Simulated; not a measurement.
# LaIr3Si2, a composed functional: a self-consistent calculation at fixed positions

Program: an electronic-structure code (development build), plane waves with its own PAW datasets. The cell is a known structure type with other elements put in, then strained and with its atoms displaced. It was generated, and needn't be a real material.

## Input

Lengths are in Å, energies in eV and positions fractional. Keys for the starting density, mixing and convergence are left out.

```yaml
crystal:
  lattice:
    - [6.077767, 0.004225, -0.003557]
    - [-3.035224, 5.267423, 0.004837]
    - [-0.002, 0.001986, 3.417017]
  atoms:
    - { symbol: La, position: [0.018411, 0.975257, 0.940977] }
    - { symbol: Ir, position: [0.468873, 0.966872, 0.521419] }
    - { symbol: Ir, position: [0.533728, 0.543485, 0.43278] }
    - { symbol: Ir, position: [0.976501, 0.511991, 0.55639] }
    - { symbol: Si, position: [0.321686, 0.684123, 0.994092] }
    - { symbol: Si, position: [0.721657, 0.357391, 0.972155] }
kpoints:
  mp_grid: { grid: [4, 4, 5], shift: [0.0, 0.0, 0.0] }
magnetization:
  spin_polarized: false
scf:
  occupations: { method: fermi_dirac }
  lower_state_search: "off"
hamiltonian:
  pseudopotentials: { kind: paw }
  xc: { exchange: rpbe, correlation: lyp }
basis:
  ecutwfc: 420
```

## Result

- Free energy: -43339.3358 eV per cell, -7223.2226 eV per atom (its zero depends on the PAW datasets)
- Energy extrapolated to zero smearing: -43339.2763 eV per cell
- Valence electrons: 70
- k-points at the start of the run: 42
- Spin: not polarised

Electrons near each atom are the smooth valence density's integral over a sphere (radii in Å: La 1.40, Ir 1.40, Si 1.40). The spheres may overlap, only waves up to 11 Å⁻¹ are summed, and the values aren't ionic charges.

| Atom | Electrons |
|---|---|
| La 1 | 8.25 |
| Ir 2 | 16.23 |
| Ir 3 | 16.01 |
| Ir 4 | 16.58 |
| Si 5 | 4.35 |
| Si 6 | 4.64 |

Long-wave Fourier components of the smooth valence density, as its integral over the cell times exp(-iG·r), in electrons:

| h k l | d, Å | Re | Im |
|---|---|---|---|
| 0 1 0 | 5.269 | -9.17 | 9.44 |
| 1 0 0 | 5.268 | -7.86 | 1.67 |
| 1 -1 0 | 5.262 | -10.0 | -4.14 |
| 0 0 1 | 3.417 | -24.3 | 3.01 |
| 1 1 0 | 3.043 | -4.50 | -10.0 |
| 1 -2 0 | 3.040 | -3.95 | 0.44 |
| 2 -1 0 | 3.039 | -3.83 | -2.21 |
| 0 1 1 | 2.869 | 10.9 | -1.40 |
| 1 -1 -1 | 2.868 | 10.1 | 7.89 |
| 1 0 -1 | 2.867 | 11.1 | -8.92 |
| 1 0 1 | 2.866 | 12.3 | 5.60 |
| 0 1 -1 | 2.865 | 9.97 | -7.19 |
| 1 -1 1 | 2.864 | 13.0 | -7.01 |
| 0 2 0 | 2.635 | 26.2 | -0.94 |

This state isn't known to be the ground state.
